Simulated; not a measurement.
# Hg8Cl4O4, r2SCAN: a self-consistent calculation at fixed positions

Program: an electronic-structure code (development build), plane waves with its own PAW datasets. The cell is a known structure type with other elements put in, then strained and with its atoms displaced. It was generated, and needn't be a real material.

## Input

Lengths are in Å, energies in eV and positions fractional. Keys for the starting density, mixing and convergence are left out.

```yaml
crystal:
  lattice:
    - [-0.117275, 6.583706, 0.013935]
    - [8.494975, -3.43971, -0.140345]
    - [1.392088, -0.035758, -6.356533]
  atoms:
    - { symbol: Hg, position: [0.757289, 0.839898, 0.772992] }
    - { symbol: Hg, position: [0.90649, 0.13586, 0.739772] }
    - { symbol: Hg, position: [0.240357, 0.152262, 0.219737] }
    - { symbol: Hg, position: [0.091257, 0.830813, 0.307188] }
    - { symbol: Hg, position: [0.332598, 0.495697, 0.799387] }
    - { symbol: Hg, position: [0.854595, 0.521394, 0.690253] }
    - { symbol: Hg, position: [0.651503, 0.500527, 0.183027] }
    - { symbol: Hg, position: [0.127998, 0.467085, 0.301231] }
    - { symbol: Cl, position: [0.451734, 0.223277, 0.660842] }
    - { symbol: Cl, position: [0.230993, 0.765102, 0.838671] }
    - { symbol: Cl, position: [0.523336, 0.774159, 0.326303] }
    - { symbol: Cl, position: [0.801026, 0.219275, 0.177505] }
    - { symbol: O, position: [0.669726, 0.615735, 0.817793] }
    - { symbol: O, position: [0.05639, 0.394458, 0.66317] }
    - { symbol: O, position: [0.31705, 0.390476, 0.161372] }
    - { symbol: O, position: [0.933254, 0.585169, 0.354687] }
kpoints:
  mp_grid: { grid: [3, 3, 3], shift: [0.5, 0.0, 0.5] }
magnetization:
  spin_polarized: false
scf:
  occupations: { method: cold, width: 0.2687 }
  lower_state_search: "off"
hamiltonian:
  pseudopotentials: { kind: paw }
  xc: r2scan
basis:
  ecutwfc: 500
```

## Result

- Free energy: -117226.4956 eV per cell, -7326.6560 eV per atom (its zero depends on the PAW datasets)
- Energy extrapolated to zero smearing: -117226.4956 eV per cell
- Valence electrons: 212
- k-points at the start of the run: 14
- Spin: not polarised

Electrons near each atom are the smooth valence density's integral over a sphere (radii in Å: Hg 1.40, Cl 1.28, O 0.95). The spheres may overlap, only waves up to 11 Å⁻¹ are summed, and the values aren't ionic charges.

| Atom | Electrons |
|---|---|
| Hg 1 | 18.95 |
| Hg 2 | 18.64 |
| Hg 3 | 18.67 |
| Hg 4 | 18.63 |
| Hg 5 | 18.75 |
| Hg 6 | 18.75 |
| Hg 7 | 18.62 |
| Hg 8 | 18.81 |
| Cl 9 | 6.14 |
| Cl 10 | 6.16 |
| Cl 11 | 6.15 |
| Cl 12 | 6.16 |
| O 13 | 5.85 |
| O 14 | 5.73 |
| O 15 | 5.80 |
| O 16 | 5.76 |

Long-wave Fourier components of the smooth valence density, as its integral over the cell times exp(-iG·r), in electrons:

| h k l | d, Å | Re | Im |
|---|---|---|---|
| 0 1 0 | 8.209 | -45.9 | 0.64 |
| 0 0 1 | 6.334 | -2.18 | 1.79 |
| 1 -1 0 | 6.181 | 26.3 | 2.38 |
| 1 0 0 | 6.038 | 31.4 | -0.56 |
| 0 1 1 | 5.684 | -7.45 | -2.53 |
| 1 -1 -1 | 4.636 | 56.9 | 1.13 |
| 1 0 1 | 4.559 | -60.1 | 0.07 |
| 0 1 -1 | 4.537 | 6.79 | -5.45 |
| 1 -2 0 | 4.279 | -7.16 | 3.92 |
| 1 -1 1 | 4.238 | -17.3 | 9.59 |
| 1 0 -1 | 4.203 | 19.4 | 1.38 |
| 1 1 0 | 4.140 | -9.91 | -0.57 |
| 0 2 0 | 4.104 | 24.3 | -0.53 |
| 1 -2 -1 | 3.888 | -7.94 | -1.46 |

This state isn't known to be the ground state.
